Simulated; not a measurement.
# Te2Cr2, PBE0: a self-consistent calculation at fixed positions

Program: an electronic-structure code (development build), plane waves with its own PAW datasets. The cell is a known structure type with other elements put in, at an estimated volume. It was generated, and needn't be a real material.

## Input

Lengths are in Å, energies in eV and positions fractional. Keys for the starting density, mixing and convergence are left out.

```yaml
crystal:
  lattice:
    - [4.05849476, 0.0, 0.0]
    - [-2.02924738, 3.51476253, 0.0]
    - [0.0, 0.0, 5.56899841]
  atoms:
    - { symbol: Te, position: [0.3333, 0.6667, 0.25] }
    - { symbol: Te, position: [0.6666, 0.3333, 0.75] }
    - { symbol: Cr, position: [0.0, 0.0, 0.0], spin: 3.0 }
    - { symbol: Cr, position: [0.0, 0.0, 0.5], spin: -3.0 }
kpoints:
  mp_grid: { grid: [5, 5, 3], shift: [0, 0, 0] }
magnetization:
  spin_polarized: true
scf:
  occupations: { method: fermi_dirac, width: 0.0256 }
hamiltonian:
  pseudopotentials: { kind: paw }
  xc: pbe0
basis:
  ecutwfc: 420
```

## Result

- Free energy: -20721.8218 eV per cell, -5180.4555 eV per atom (its zero depends on the PAW datasets)
- Energy extrapolated to zero smearing: -20721.8214 eV per cell
- Valence electrons: 60
- k-points at the start of the run: 24
- Spin: collinear
- Total spin moment of the cell: about -7.8 μB

Electrons near each atom are the smooth valence density's integral over a sphere (radii in Å: Te 1.40, Cr 1.40). The spheres may overlap, only waves up to 11 Å⁻¹ are summed, and the values aren't ionic charges. The spin moments are the program's own, from other spheres that don't overlap.

| Atom | Electrons | Spin moment, μB |
|---|---|---|
| Te 1 | 14.34 | 0.16 |
| Te 2 | 14.34 | 0.16 |
| Cr 3 | 13.37 | -3.75 |
| Cr 4 | 13.37 | -3.75 |

Long-wave Fourier components of the smooth valence density, as its integral over the cell times exp(-iG·r), in electrons:

| h k l | d, Å | Re | Im |
|---|---|---|---|
| 0 1 0 | 3.515 | 10.0 | 0.00 |
| 1 0 0 | 3.515 | 10.0 | 0.00 |
| 1 -1 0 | 3.515 | 10.0 | 0.00 |
| 0 1 1 | 2.972 | 16.2 | 0.00 |
| 0 1 -1 | 2.972 | -16.2 | 0.00 |
| 1 0 1 | 2.972 | -16.2 | -0.01 |
| 1 0 -1 | 2.972 | 16.2 | 0.01 |
| 1 -1 1 | 2.972 | 16.2 | 0.01 |
| 1 -1 -1 | 2.972 | -16.2 | -0.01 |
| 0 0 2 | 2.784 | 0.42 | 0.00 |
| 0 1 2 | 2.183 | 21.3 | 0.00 |
| 0 1 -2 | 2.183 | 21.3 | 0.00 |
| 1 0 2 | 2.183 | 21.3 | 0.00 |
| 1 0 -2 | 2.183 | 21.3 | 0.00 |

This state isn't known to be the ground state.
